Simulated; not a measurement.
# Cd4W, a composed functional: a self-consistent calculation at fixed positions

Program: an electronic-structure code (development build), plane waves with its own PAW datasets. The cell is a known structure type with other elements put in, then strained and with its atoms displaced. It was generated, and needn't be a real material.

## Input

Lengths are in Å, energies in eV and positions fractional. Keys for the starting density, mixing and convergence are left out.

```yaml
crystal:
  lattice:
    - [0.070668, 0.001189, 4.354317]
    - [3.612315, -3.458277, 2.233184]
    - [3.55141, 3.46804, -2.119215]
  atoms:
    - { symbol: Cd, position: [0.405986, 0.794027, 0.588017], spin: 0.0 }
    - { symbol: Cd, position: [0.201543, 0.415395, 0.796876], spin: 0.0 }
    - { symbol: Cd, position: [0.605763, 0.201465, 0.414866], spin: 0.0 }
    - { symbol: Cd, position: [0.813968, 0.590736, 0.170727], spin: 0.0 }
    - { symbol: W, position: [0.990579, 0.011477, 0.012507], spin: 1.0 }
kpoints:
  mp_grid: { grid: [3, 2, 2], shift: [0, 0, 0] }
magnetization:
  spin_polarized: true
scf:
  occupations: { method: fermi_dirac }
hamiltonian:
  pseudopotentials: { kind: paw }
  xc:
    exchange: pbe
    correlation: pbe
    exx: { coeff: 0.151, omega: 0.209 }
basis:
  ecutwfc: 420
```

## Result

The hybrid ran on the mesh above. Its free energy and density were then corrected to a 5×4×4 mesh, by adding the change that a PBE run showed between the two meshes.

- Free energy: -43408.6840 eV per cell, -8681.7368 eV per atom (its zero depends on the PAW datasets)
- Valence electrons: 94
- k-points at the start of the run: 8
- Spin: collinear
- Total spin moment of the cell: about 2.0 μB

Electrons near each atom are the smooth valence density's integral over a sphere (radii in Å: Cd 1.40, W 1.40). The spheres may overlap, only waves up to 11 Å⁻¹ are summed, and the values aren't ionic charges. The spin moments are the program's own, from other spheres that don't overlap.

| Atom | Electrons | Spin moment, μB |
|---|---|---|
| Cd 1 | 18.74 | -0.02 |
| Cd 2 | 18.75 | -0.01 |
| Cd 3 | 18.74 | -0.01 |
| Cd 4 | 18.77 | -0.01 |
| W 5 | 11.97 | 1.70 |

Long-wave Fourier components of the smooth valence density, as its integral over the cell times exp(-iG·r), in electrons:

| h k l | d, Å | Re | Im |
|---|---|---|---|
| 0 0 1 | 4.986 | -5.25 | 0.74 |
| 0 1 0 | 4.972 | -8.42 | -0.09 |
| 1 1 0 | 3.774 | -4.82 | 1.31 |
| 1 0 0 | 3.686 | -5.17 | 0.94 |
| 1 1 -1 | 3.685 | -6.51 | -0.44 |
| 1 0 -1 | 3.667 | -1.36 | 4.24 |
| 0 1 1 | 3.580 | -9.05 | -1.04 |
| 0 1 -1 | 3.464 | -7.95 | 3.10 |
| 1 1 1 | 2.606 | -10.2 | -1.43 |
| 1 2 0 | 2.602 | 54.0 | -2.81 |
| 1 0 1 | 2.554 | 53.2 | 0.06 |
| 1 2 -1 | 2.549 | -7.48 | -1.29 |
| 1 0 -2 | 2.535 | -11.8 | 6.57 |
| 1 -1 -1 | 2.532 | 52.0 | -2.81 |

This state isn't known to be the ground state.
